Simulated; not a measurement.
# B2I6, PBE: a self-consistent calculation at fixed positions

Program: an electronic-structure code (development build), plane waves with its own PAW datasets. The cell is strained, with displaced atoms. It was generated, and needn't be a real material.

## Input

Lengths are in Å, energies in eV and positions fractional. Keys for the starting density, mixing and convergence are left out.

```yaml
crystal:
  lattice:
    - [3.484616, 6.053354, -0.057673]
    - [-3.518974, 6.073191, 0.003079]
    - [-0.063053, -0.032713, 7.229708]
  atoms:
    - { symbol: B, position: [0.630565, 0.695521, 0.261685] }
    - { symbol: B, position: [0.337393, 0.367512, 0.762296] }
    - { symbol: I, position: [0.321169, 0.973571, 0.254456] }
    - { symbol: I, position: [0.006023, 0.325874, 0.72274] }
    - { symbol: I, position: [0.710758, 0.325399, 0.259891] }
    - { symbol: I, position: [0.629729, 0.033453, 0.726533] }
    - { symbol: I, position: [0.981804, 0.694417, 0.266356] }
    - { symbol: I, position: [0.303043, 0.661449, 0.761451] }
kpoints:
  mp_grid: { grid: [3, 3, 3], shift: [0.5, 0.5, 0.0] }
magnetization:
  spin_polarized: false
scf:
  occupations: { method: fermi_dirac }
  lower_state_search: "off"
hamiltonian:
  pseudopotentials: { kind: paw }
  xc: pbe
basis:
  ecutwfc: 420
```

## Result

- Free energy: -45387.8933 eV per cell, -5673.4867 eV per atom (its zero depends on the PAW datasets)
- Energy extrapolated to zero smearing: -45387.8933 eV per cell
- Valence electrons: 108
- k-points at the start of the run: 14
- Spin: not polarised

Electrons near each atom are the smooth valence density's integral over a sphere (radii in Å: B 1.15, I 1.40). The spheres may overlap, only waves up to 11 Å⁻¹ are summed, and the values aren't ionic charges.

| Atom | Electrons |
|---|---|
| B 1 | 2.47 |
| B 2 | 2.70 |
| I 3 | 15.14 |
| I 4 | 15.03 |
| I 5 | 15.03 |
| I 6 | 15.08 |
| I 7 | 15.02 |
| I 8 | 15.24 |

Long-wave Fourier components of the smooth valence density, as its integral over the cell times exp(-iG·r), in electrons:

| h k l | d, Å | Re | Im |
|---|---|---|---|
| 0 0 1 | 7.229 | -6.69 | -0.28 |
| 0 1 0 | 6.079 | 0.15 | -0.15 |
| 1 1 0 | 6.063 | 1.29 | -1.05 |
| 1 0 0 | 6.049 | 1.73 | -1.23 |
| 1 0 -1 | 4.684 | -11.3 | 1.02 |
| 0 1 1 | 4.677 | 8.51 | -0.91 |
| 1 1 -1 | 4.666 | 13.4 | 3.50 |
| 0 1 -1 | 4.629 | -10.4 | 5.70 |
| 1 1 1 | 4.625 | -7.27 | -3.26 |
| 1 0 1 | 4.595 | 6.81 | -7.10 |
| 0 0 2 | 3.614 | -71.1 | -0.65 |
| 1 2 0 | 3.510 | -31.6 | -0.74 |
| 1 -1 0 | 3.501 | -36.2 | -1.39 |
| 2 1 0 | 3.492 | -22.2 | -3.42 |

This state isn't known to be the ground state.
